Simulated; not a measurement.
# BaVO3, ωPBEh: a self-consistent calculation at fixed positions

Program: an electronic-structure code (development build), plane waves with its own PAW datasets. The cell is a known structure type with other elements put in, at an estimated volume. It was generated, and needn't be a real material.

## Input

Lengths are in Å, energies in eV and positions fractional. Keys for the starting density, mixing and convergence are left out.

```yaml
crystal:
  lattice:
    - [4.01392236, 0.0, 0.0]
    - [0.01148792, 4.01390322, 0.0]
    - [0.01148792, 0.0114577, 4.01389315]
  atoms:
    - { symbol: Ba, position: [0.0, 0.0, 0.0], spin: 0.0 }
    - { symbol: V, position: [0.4893, 0.4893, 0.4893], spin: 2.0 }
    - { symbol: O, position: [0.5113, 0.5113, 0.02], spin: 0.0 }
    - { symbol: O, position: [0.02, 0.5113, 0.5113], spin: 0.0 }
    - { symbol: O, position: [0.5113, 0.02, 0.5113], spin: 0.0 }
kpoints:
  mp_grid: { grid: [5, 5, 5], shift: [0, 0, 0] }
magnetization:
  spin_polarized: true
scf:
  occupations: { method: fermi_dirac }
hamiltonian:
  pseudopotentials: { kind: paw }
  xc: wpbeh
basis:
  ecutwfc: 420
```

## Result

- Free energy: -10570.6728 eV per cell, -2114.1346 eV per atom (its zero depends on the PAW datasets)
- Energy extrapolated to zero smearing: -10570.6727 eV per cell
- Valence electrons: 41
- k-points at the start of the run: 19
- Spin: collinear
- Total spin moment of the cell: about 1.0 μB

Electrons near each atom are the smooth valence density's integral over a sphere (radii in Å: Ba 1.40, V 1.40, O 0.95). The spheres may overlap, only waves up to 11 Å⁻¹ are summed, and the values aren't ionic charges. The spin moments are the program's own, from other spheres that don't overlap.

| Atom | Electrons | Spin moment, μB |
|---|---|---|
| Ba 1 | 7.41 | 0.00 |
| V 2 | 12.86 | 0.80 |
| O 3 | 5.72 | 0.00 |
| O 4 | 5.72 | 0.00 |
| O 5 | 5.72 | 0.00 |

Long-wave Fourier components of the smooth valence density, as the integral over the cell of the density times exp(-iG·r), in electrons:

| h k l | d, Å | Re | Im |
|---|---|---|---|
| 0 0 1 | 4.014 | -9.52 | -0.58 |
| 0 1 0 | 4.014 | -9.52 | -0.58 |
| 1 0 0 | 4.014 | -9.52 | -0.58 |
| 1 0 1 | 2.842 | 6.49 | 2.19 |
| 0 1 1 | 2.842 | 6.49 | 2.19 |
| 1 1 0 | 2.842 | 6.49 | 2.19 |
| 0 1 -1 | 2.834 | 6.52 | 0.00 |
| 1 0 -1 | 2.834 | 6.52 | 0.00 |
| 1 -1 0 | 2.834 | 6.52 | 0.00 |
| 1 1 1 | 2.324 | 6.01 | -4.30 |
| 1 -1 1 | 2.315 | 6.10 | -1.44 |
| 1 -1 -1 | 2.315 | 6.10 | 1.44 |
| 1 1 -1 | 2.315 | 6.10 | -1.44 |
| 0 0 2 | 2.007 | 15.5 | -0.89 |

This state isn't known to be the ground state. A hybrid can settle in a wrong state on a partly filled d or f shell, so these values are doubtful.
